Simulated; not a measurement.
# Se4Yb2Na2, PBEsol +U: a self-consistent calculation at fixed positions

Program: an electronic-structure code (development build), plane waves with its own PAW datasets. The cell is a known structure type with other elements put in, at an estimated volume. It was generated, and needn't be a real material.

## Input

Lengths are in Å, energies in eV and positions fractional. Keys for the starting density, mixing and convergence are left out.

```yaml
crystal:
  lattice:
    - [8.051424, 0.0, 0.0]
    - [-2.012856, 3.486369, 0.0]
    - [-2.012856, 1.162123, 6.863962]
  atoms:
    - { symbol: Se, position: [0.13, 0.74, 0.78] }
    - { symbol: Se, position: [0.63, 0.74, 0.78] }
    - { symbol: Se, position: [0.37, 0.26, 0.22] }
    - { symbol: Se, position: [0.87, 0.26, 0.22] }
    - { symbol: Yb, position: [0.0, 0.0, 0.0] }
    - { symbol: Yb, position: [0.5, 0.0, 0.0] }
    - { symbol: Na, position: [0.25, 0.5, 0.5] }
    - { symbol: Na, position: [0.75, 0.5, 0.5] }
kpoints:
  mp_grid: { grid: [3, 5, 3], shift: [0.5, 0.5, 0.0] }
magnetization:
  spin_polarized: true
scf:
  occupations: { method: fermi_dirac }
hamiltonian:
  pseudopotentials: { kind: paw }
  xc: pbesol
  hubbard:
    projectors: all-electron-ortho-atomic
    sites: [{ species: Yb, l: f, u_eff: 2.31 }]
    double_counting: amf
basis:
  ecutwfc: 420
```

## Result

- Free energy: -52013.7844 eV per cell, -6501.7231 eV per atom (its zero depends on the PAW datasets)
- Energy extrapolated to zero smearing: -52013.7228 eV per cell
- Valence electrons: 130
- k-points at the start of the run: 23 (the crystal's symmetry wasn't imposed)
- Spin: collinear
- Total spin moment of the cell: about 0.0 μB

Electrons near each atom are the smooth valence density's integral over a sphere (radii in Å: Se 1.40, Yb 1.40, Na 1.40). The spheres may overlap, only waves up to 11 Å⁻¹ are summed, and the values aren't ionic charges. The spin moments are the program's own, from other spheres that don't overlap.

| Atom | Electrons | Spin moment, μB |
|---|---|---|
| Se 1 | 15.15 | -0.01 |
| Se 2 | 15.15 | 0.01 |
| Se 3 | 15.15 | 0.01 |
| Se 4 | 15.15 | -0.01 |
| Yb 5 | 21.98 | -0.71 |
| Yb 6 | 21.98 | 0.71 |
| Na 7 | 8.24 | 0.00 |
| Na 8 | 8.24 | 0.00 |

Long-wave Fourier components of the smooth valence density, as its integral over the cell times exp(-iG·r), in electrons:

| h k l | d, Å | Re | Im |
|---|---|---|---|
| 0 0 1 | 6.864 | 38.2 | 0.00 |
| 0 1 0 | 3.437 | 18.1 | 0.00 |
| 2 0 0 | 3.437 | 18.1 | 0.00 |
| 2 -1 -1 | 3.437 | 18.1 | 0.00 |
| 0 0 2 | 3.432 | 4.96 | 0.00 |
| 0 1 1 | 3.302 | 2.13 | 0.00 |
| 2 0 -1 | 3.302 | 2.12 | 0.00 |
| 2 -1 0 | 3.302 | 2.15 | 0.00 |
| 0 1 -1 | 2.887 | 86.2 | 0.00 |
| 2 0 1 | 2.887 | 86.2 | 0.00 |
| 2 -1 -2 | 2.887 | 86.2 | 0.00 |
| 0 1 2 | 2.661 | 5.14 | 0.00 |
| 2 0 -2 | 2.661 | 5.14 | 0.00 |
| 2 -1 1 | 2.661 | 5.15 | 0.00 |

This state isn't known to be the ground state.
